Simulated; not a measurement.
# Er4S6, PBE: a self-consistent calculation at fixed positions

Program: an electronic-structure code (development build), plane waves with its own PAW datasets. The cell is a known structure type with other elements put in, at an estimated volume. It was generated, and needn't be a real material.

## Input

Lengths are in Å, energies in eV and positions fractional. Keys for the starting density, mixing and convergence are left out.

```yaml
crystal:
  lattice:
    - [3.239764, -5.611432, 0.0]
    - [-3.239764, 1.870474, 6.074625]
    - [-3.239764, -5.611432, 0.0]
  atoms:
    - { symbol: Er, position: [0.0, 0.5, 0.5] }
    - { symbol: Er, position: [0.0, 0.0, 0.0] }
    - { symbol: Er, position: [0.6666, 0.9999, 0.6667] }
    - { symbol: Er, position: [0.3334, 0.0001, 0.3333] }
    - { symbol: S, position: [0.8333, 0.75, 0.4167] }
    - { symbol: S, position: [0.1667, 0.75, 0.75] }
    - { symbol: S, position: [0.5, 0.75, 0.0833] }
    - { symbol: S, position: [0.1667, 0.25, 0.5833] }
    - { symbol: S, position: [0.8333, 0.25, 0.25] }
    - { symbol: S, position: [0.5, 0.25, 0.9167] }
kpoints:
  mp_grid: { grid: [4, 3, 4], shift: [0.5, 0.5, 0.0] }
magnetization:
  spin_polarized: false
scf:
  occupations: { method: fermi_dirac }
  lower_state_search: "off"
hamiltonian:
  pseudopotentials: { kind: paw }
  xc: pbe
basis:
  ecutwfc: 420
```

## Result

- Free energy: -53772.5416 eV per cell, -5377.2542 eV per atom (its zero depends on the PAW datasets)
- Energy extrapolated to zero smearing: -53771.5377 eV per cell
- Valence electrons: 124
- k-points at the start of the run: 24
- Spin: not polarised

Electrons near each atom are the smooth valence density's integral over a sphere (radii in Å: Er 1.40, S 1.32). The spheres may overlap, only waves up to 11 Å⁻¹ are summed, and the values aren't ionic charges.

| Atom | Electrons |
|---|---|
| Er 1 | 20.17 |
| Er 2 | 20.13 |
| Er 3 | 20.19 |
| Er 4 | 20.19 |
| S 5 | 5.44 |
| S 6 | 5.44 |
| S 7 | 5.44 |
| S 8 | 5.44 |
| S 9 | 5.44 |
| S 10 | 5.44 |

Long-wave Fourier components of the smooth valence density, as its integral over the cell times exp(-iG·r), in electrons:

| h k l | d, Å | Re | Im |
|---|---|---|---|
| 0 1 0 | 6.075 | 38.7 | 0.00 |
| 0 0 1 | 5.363 | -18.8 | 0.00 |
| 1 -1 0 | 5.363 | -18.8 | 0.00 |
| 1 0 1 | 5.363 | -18.8 | 0.00 |
| 1 -1 1 | 4.778 | 18.0 | 0.00 |
| 0 1 1 | 4.778 | 18.0 | 0.00 |
| 1 0 0 | 4.778 | 18.0 | 0.00 |
| 0 1 -1 | 3.537 | 15.8 | 0.00 |
| 1 -2 0 | 3.537 | 15.8 | 0.00 |
| 1 1 1 | 3.537 | 15.8 | 0.00 |
| 1 -1 -1 | 3.240 | 51.8 | 0.00 |
| 1 0 2 | 3.240 | 51.8 | 0.00 |
| 2 -1 1 | 3.240 | 51.8 | 0.00 |
| 1 -2 1 | 3.057 | -14.5 | 0.00 |

This state isn't known to be the ground state.
